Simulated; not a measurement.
# Ni2F4, r2SCAN +U with spin-orbit coupling: a self-consistent calculation at fixed positions

Program: an electronic-structure code (development build), plane waves with its own PAW datasets. The cell is a known structure type with other elements put in, at an estimated volume. It was generated, and needn't be a real material.

## Input

Lengths are in Å, energies in eV and positions fractional. Keys for the starting density, mixing and convergence are left out.

```yaml
crystal:
  lattice:
    - [4.62660598, 0.0, 0.0]
    - [0.0, 4.62660598, 0.0]
    - [0.0, 0.0, 3.0413072]
  atoms:
    - { symbol: Ni, position: [0.0, 0.0, 0.0] }
    - { symbol: Ni, position: [0.5, 0.5, 0.5] }
    - { symbol: F, position: [0.304, 0.304, 0.0] }
    - { symbol: F, position: [0.696, 0.696, 0.0] }
    - { symbol: F, position: [0.804, 0.196, 0.5] }
    - { symbol: F, position: [0.196, 0.804, 0.5] }
kpoints:
  mp_grid: { grid: [4, 4, 6], shift: [0.5, 0.5, 0.0] }
magnetization:
  noncollinear: true
  spin_orbit: true
scf:
  occupations: { method: gaussian, width: 0.048 }
hamiltonian:
  pseudopotentials: { kind: paw_fr }
  xc: r2scan
  hubbard:
    projectors: all-electron-ortho-atomic
    sites: [{ species: Ni, l: d, u_eff: 4.57 }]
basis:
  ecutwfc: 500
```

## Result

- Free energy: -14922.4500 eV per cell, -2487.0750 eV per atom (its zero depends on the PAW datasets)
- Energy extrapolated to zero smearing: -14922.4500 eV per cell
- Valence electrons: 64
- k-points at the start of the run: 12
- Spin: spinor wavefunctions, with every site's spin moment under 0.01 μB

Electrons near each atom are the smooth valence density's integral over a sphere (radii in Å: Ni 1.38, F 0.96). The spheres may overlap, only waves up to 11 Å⁻¹ are summed, and the values aren't ionic charges.

| Atom | Electrons |
|---|---|
| Ni 1 | 17.68 |
| Ni 2 | 17.68 |
| F 3 | 6.76 |
| F 4 | 6.76 |
| F 5 | 6.76 |
| F 6 | 6.76 |

Eigenvalues of the Hubbard occupation matrices (spin and orbital together):

- Ni 1 3d: 0.14 0.14 0.99 0.99 1.00 1.00 1.00 1.00 1.00 1.00
- Ni 2 3d: 0.14 0.14 0.99 0.99 1.00 1.00 1.00 1.00 1.00 1.00

Long-wave Fourier components of the smooth valence density, as its integral over the cell times exp(-iG·r), in electrons:

| h k l | d, Å | Re | Im |
|---|---|---|---|
| 1 1 0 | 3.272 | 30.3 | 0.00 |
| 1 -1 0 | 3.272 | 30.3 | 0.00 |
| 0 1 1 | 2.541 | 18.1 | 0.00 |
| 0 1 -1 | 2.541 | 18.1 | 0.00 |
| 1 0 1 | 2.541 | 18.1 | 0.00 |
| 1 0 -1 | 2.541 | 18.1 | 0.00 |
| 0 2 0 | 2.313 | 9.09 | 0.00 |
| 2 0 0 | 2.313 | 9.09 | 0.00 |
| 1 1 1 | 2.228 | -15.8 | 0.00 |
| 1 1 -1 | 2.228 | -15.8 | 0.00 |
| 1 -1 1 | 2.228 | 15.8 | 0.00 |
| 1 -1 -1 | 2.228 | 15.8 | 0.00 |
| 1 2 0 | 2.069 | 9.84 | 0.00 |
| 1 -2 0 | 2.069 | -9.84 | 0.00 |

A later search on this cell and these settings reached a state 820 meV per atom lower, so the state above isn't the ground state.
